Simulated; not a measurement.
# S4Zr2, PBE: a self-consistent calculation at fixed positions

Program: an electronic-structure code (development build), plane waves with its own PAW datasets. The cell is a known structure type with other elements put in, then strained and with its atoms displaced. It was generated, and needn't be a real material.

## Input

Lengths are in Å, energies in eV and positions fractional. Keys for the starting density, mixing and convergence are left out.

```yaml
crystal:
  lattice:
    - [3.668082, 0.021816, -0.027223]
    - [0.021816, 3.667319, -0.018818]
    - [-0.055541, -0.038394, 7.47299]
  atoms:
    - { symbol: S, position: [0.070843, 0.941128, 0.997814] }
    - { symbol: S, position: [0.485977, 0.499947, 0.005634] }
    - { symbol: S, position: [0.453977, 0.992949, 0.663544] }
    - { symbol: S, position: [0.009297, 0.496082, 0.335294] }
    - { symbol: Zr, position: [0.494182, 0.946565, 0.247334] }
    - { symbol: Zr, position: [0.008421, 0.506294, 0.747345] }
kpoints:
  mp_grid: { grid: [5, 5, 3], shift: [0.5, 0.0, 0.0] }
magnetization:
  spin_polarized: false
scf:
  occupations: { method: fermi_dirac }
  lower_state_search: "off"
hamiltonian:
  pseudopotentials: { kind: paw }
  xc: pbe
basis:
  ecutwfc: 420
```

## Result

- Free energy: -11981.4429 eV per cell, -1996.9072 eV per atom (its zero depends on the PAW datasets)
- Energy extrapolated to zero smearing: -11981.4079 eV per cell
- Valence electrons: 48
- k-points at the start of the run: 38
- Spin: not polarised

Electrons near each atom are the smooth valence density's integral over a sphere (radii in Å: S 1.32, Zr 1.40). The spheres may overlap, only waves up to 11 Å⁻¹ are summed, and the values aren't ionic charges.

| Atom | Electrons |
|---|---|
| S 1 | 5.74 |
| S 2 | 5.71 |
| S 3 | 5.50 |
| S 4 | 5.49 |
| Zr 5 | 10.24 |
| Zr 6 | 10.15 |

Long-wave Fourier components of the smooth valence density, as its integral over the cell times exp(-iG·r), in electrons:

| h k l | d, Å | Re | Im |
|---|---|---|---|
| 0 0 1 | 7.472 | 5.10 | -0.14 |
| 0 0 2 | 3.736 | -11.0 | -0.68 |
| 1 0 0 | 3.668 | -0.19 | -3.69 |
| 0 1 0 | 3.667 | -0.61 | 4.04 |
| 1 0 -1 | 3.312 | -1.30 | -9.05 |
| 0 1 -1 | 3.305 | -1.74 | 8.38 |
| 0 1 1 | 3.279 | 1.72 | -6.14 |
| 1 0 1 | 3.273 | 0.19 | 7.03 |
| 1 0 -2 | 2.637 | 0.21 | -4.12 |
| 0 1 -2 | 2.630 | 0.00 | 2.38 |
| 1 1 0 | 2.609 | -9.41 | -1.91 |
| 0 1 2 | 2.604 | 0.36 | -4.67 |
| 1 0 2 | 2.598 | -0.67 | 3.60 |
| 1 -1 0 | 2.578 | -9.98 | -0.08 |

This state isn't known to be the ground state.
